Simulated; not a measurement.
# Fe4As4S4, a composed functional: a self-consistent calculation at fixed positions

Program: an electronic-structure code (development build), plane waves with its own PAW datasets. The cell is a slab in vacuum. It was generated, and needn't be a real material.

## Input

Lengths are in Å, energies in eV and positions fractional. Keys for the starting density, mixing and convergence are left out.

```yaml
crystal:
  lattice:
    - [8.026583, 0.0, 0.0]
    - [-1.601692, 5.463192, 0.0]
    - [0.0, 0.0, 20.14559435]
  atoms:
    - { symbol: Fe, position: [0.148675, 0.195544, 0.46907423] }
    - { symbol: Fe, position: [0.395058, 0.578935, 0.56332949] }
    - { symbol: Fe, position: [0.900222, 0.579814, 0.57159368] }
    - { symbol: Fe, position: [0.669991, 0.232496, 0.48354442] }
    - { symbol: As, position: [0.187382, 0.762572, 0.44233342] }
    - { symbol: As, position: [0.881833, 0.127079, 0.42192848] }
    - { symbol: As, position: [0.035324, 0.00805, 0.56142836] }
    - { symbol: As, position: [0.55453, 0.754661, 0.46903678] }
    - { symbol: S, position: [0.430467, 0.209276, 0.52307419] }
    - { symbol: S, position: [0.172576, 0.581113, 0.51241773] }
    - { symbol: S, position: [0.798032, 0.598931, 0.45925749] }
    - { symbol: S, position: [0.800254, 0.175334, 0.57807152] }
kpoints:
  mp_grid: { grid: [3, 4, 1], shift: [0.0, 0.5, 0.0] }
magnetization:
  spin_polarized: false
scf:
  occupations: { method: fermi_dirac }
  lower_state_search: "off"
hamiltonian:
  pseudopotentials: { kind: paw }
  xc: { exchange: r2scan, correlation: pbesol }
efield:
  axis: 3
  dipole_correction: true
basis:
  ecutwfc: 500
```

## Result

- Free energy: -41063.3384 eV per cell, -3421.9449 eV per atom (its zero depends on the PAW datasets)
- Energy extrapolated to zero smearing: -41063.1299 eV per cell
- Valence electrons: 148
- k-points at the start of the run: 6
- Spin: not polarised

Electrons near each atom are the smooth valence density's integral over a sphere (radii in Å: Fe 1.40, As 1.40, S 1.32). The spheres may overlap, only waves up to 11 Å⁻¹ are summed, and the values aren't ionic charges.

| Atom | Electrons |
|---|---|
| Fe 1 | 15.95 |
| Fe 2 | 15.76 |
| Fe 3 | 15.59 |
| Fe 4 | 16.42 |
| As 5 | 14.83 |
| As 6 | 14.02 |
| As 7 | 14.20 |
| As 8 | 14.01 |
| S 9 | 5.53 |
| S 10 | 6.65 |
| S 11 | 5.47 |
| S 12 | 5.46 |

Long-wave Fourier components of the smooth valence density, as its integral over the cell times exp(-iG·r), in electrons:

| h k l | d, Å | Re | Im |
|---|---|---|---|
| 0 0 1 | 20.146 | -138 | 1.35 |
| 0 0 2 | 10.073 | 111 | -1.53 |
| 1 0 0 | 7.702 | 19.0 | 2.12 |
| 1 0 1 | 7.194 | -15.6 | -0.66 |
| 1 0 -1 | 7.194 | -16.2 | -1.73 |
| 0 0 3 | 6.715 | -73.5 | -0.25 |
| 1 0 2 | 6.119 | 6.92 | -2.19 |
| 1 0 -2 | 6.119 | 8.17 | 0.09 |
| 0 1 0 | 5.463 | 0.65 | -1.87 |
| 0 1 1 | 5.273 | -3.82 | -6.98 |
| 0 1 -1 | 5.273 | 2.92 | 11.3 |
| 1 -1 0 | 5.199 | 0.83 | 12.8 |
| 1 0 3 | 5.062 | 4.53 | 5.21 |
| 1 0 -3 | 5.062 | 2.44 | 1.53 |

This state isn't known to be the ground state.
